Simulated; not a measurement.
# Ir2Si2La, a composed functional: a self-consistent calculation at fixed positions

Program: an electronic-structure code (development build), plane waves with its own PAW datasets. The cell is a known structure type with other elements put in, then strained and with its atoms displaced. It was generated, and needn't be a real material.

## Input

Lengths are in Å, energies in eV and positions fractional. Keys for the starting density, mixing and convergence are left out.

```yaml
crystal:
  lattice:
    - [0.023472, 4.232943, -0.089022]
    - [4.267693, 0.023472, -0.025631]
    - [2.176285, 2.234845, -4.993557]
  atoms:
    - { symbol: Ir, position: [0.707177, 0.287978, 0.45976] }
    - { symbol: Ir, position: [0.222118, 0.799904, 0.522406] }
    - { symbol: Si, position: [0.423029, 0.37799, 0.24893] }
    - { symbol: Si, position: [0.685903, 0.65329, 0.691678] }
    - { symbol: La, position: [0.036985, 0.092228, 0.979551] }
kpoints:
  mp_grid: { grid: [5, 5, 4], shift: [0.0, 0.0, 0.5] }
magnetization:
  spin_polarized: false
scf:
  occupations: { method: gaussian, width: 0.0281 }
  lower_state_search: "off"
hamiltonian:
  pseudopotentials: { kind: paw }
  xc: { exchange: { rpw86: 0.1, slater: 0.9 }, correlation: lyp }
basis:
  ecutwfc: 420
```

## Result

- Free energy: -30445.5267 eV per cell, -6089.1053 eV per atom (its zero depends on the PAW datasets)
- Energy extrapolated to zero smearing: -30445.5259 eV per cell
- Valence electrons: 53
- k-points at the start of the run: 50
- Spin: not polarised

Electrons near each atom are the smooth valence density's integral over a sphere (radii in Å: Ir 1.40, Si 1.40, La 1.40). The spheres may overlap, only waves up to 11 Å⁻¹ are summed, and the values aren't ionic charges.

| Atom | Electrons |
|---|---|
| Ir 1 | 16.46 |
| Ir 2 | 16.40 |
| Si 3 | 4.51 |
| Si 4 | 4.32 |
| La 5 | 8.30 |

Long-wave Fourier components of the smooth valence density, as its integral over the cell times exp(-iG·r), in electrons:

| h k l | d, Å | Re | Im |
|---|---|---|---|
| 0 0 1 | 4.933 | -20.7 | -0.74 |
| 1 0 1 | 3.949 | 9.39 | 1.42 |
| 0 1 1 | 3.934 | -2.78 | -1.56 |
| 0 1 0 | 3.900 | 3.27 | -3.24 |
| 1 0 0 | 3.829 | 2.13 | -0.73 |
| 1 1 1 | 3.020 | -14.1 | -3.23 |
| 1 -1 0 | 2.988 | -11.6 | -8.89 |
| 1 0 2 | 2.651 | -2.60 | -2.44 |
| 1 1 2 | 2.621 | 17.4 | -0.57 |
| 0 1 2 | 2.620 | 11.1 | -1.83 |
| 0 1 -1 | 2.590 | 5.94 | -3.12 |
| 1 -1 1 | 2.581 | 16.2 | 10.2 |
| 1 0 -1 | 2.544 | 1.05 | -2.00 |
| 1 1 0 | 2.532 | 18.1 | -2.72 |

This state isn't known to be the ground state.
